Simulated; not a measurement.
# Pb2Ga2Br, r2SCAN: a self-consistent calculation at fixed positions

Program: an electronic-structure code (development build), plane waves with its own PAW datasets. The cell is a crystal's, with a point defect. It was generated, and needn't be a real material.

## Input

Lengths are in Å, energies in eV and positions fractional. Keys for the starting density, mixing and convergence are left out.

```yaml
crystal:
  lattice:
    - [4.361149, 0.100146, -0.031387]
    - [0.089667, 4.006993, 0.097556]
    - [-0.07005, 0.243168, 10.32954]
  atoms:
    - { symbol: Pb, position: [0.23657, 0.292479, 0.094066] }
    - { symbol: Pb, position: [0.724874, 0.791836, 0.885401] }
    - { symbol: Ga, position: [0.278406, 0.74023, 0.992108] }
    - { symbol: Ga, position: [0.77166, 0.23041, 0.050342] }
    - { symbol: Br, position: [0.256595, 0.704891, 0.318856] }
kpoints:
  mp_grid: { grid: [4, 5, 2], shift: [0.5, 0.5, 0.5] }
magnetization:
  spin_polarized: false
scf:
  occupations: { method: fermi_dirac }
  lower_state_search: "off"
hamiltonian:
  pseudopotentials: { kind: paw }
  xc: r2scan
basis:
  ecutwfc: 500
```

## Result

- Free energy: -34205.7661 eV per cell, -6841.1532 eV per atom (its zero depends on the PAW datasets)
- Energy extrapolated to zero smearing: -34205.7255 eV per cell
- Valence electrons: 61
- k-points at the start of the run: 20
- Spin: not polarised

Electrons near each atom are the smooth valence density's integral over a sphere (radii in Å: Pb 1.40, Ga 1.40, Br 1.40). The spheres may overlap, only waves up to 11 Å⁻¹ are summed, and the values aren't ionic charges.

| Atom | Electrons |
|---|---|
| Pb 1 | 12.98 |
| Pb 2 | 12.43 |
| Ga 3 | 13.21 |
| Ga 4 | 12.93 |
| Br 5 | 5.99 |

Long-wave Fourier components of the smooth valence density, as its integral over the cell times exp(-iG·r), in electrons:

| h k l | d, Å | Re | Im |
|---|---|---|---|
| 0 0 1 | 10.320 | 42.2 | -7.89 |
| 0 0 2 | 5.160 | 22.5 | -0.65 |
| 1 0 0 | 4.357 | -1.35 | -4.55 |
| 1 0 -1 | 4.037 | 10.8 | 2.37 |
| 0 1 0 | 4.000 | -0.61 | 4.34 |
| 1 0 1 | 3.992 | -12.5 | -1.21 |
| 0 1 1 | 3.792 | -10.1 | 1.84 |
| 0 1 -1 | 3.671 | 11.6 | -5.07 |
| 0 0 3 | 3.440 | 12.4 | -6.69 |
| 1 0 -2 | 3.355 | 6.23 | 1.43 |
| 1 0 2 | 3.304 | -7.09 | -4.53 |
| 0 1 2 | 3.238 | -23.4 | 0.36 |
| 0 1 -2 | 3.090 | 23.3 | -4.59 |
| 1 1 0 | 3.017 | 6.14 | 1.63 |

This state isn't known to be the ground state.
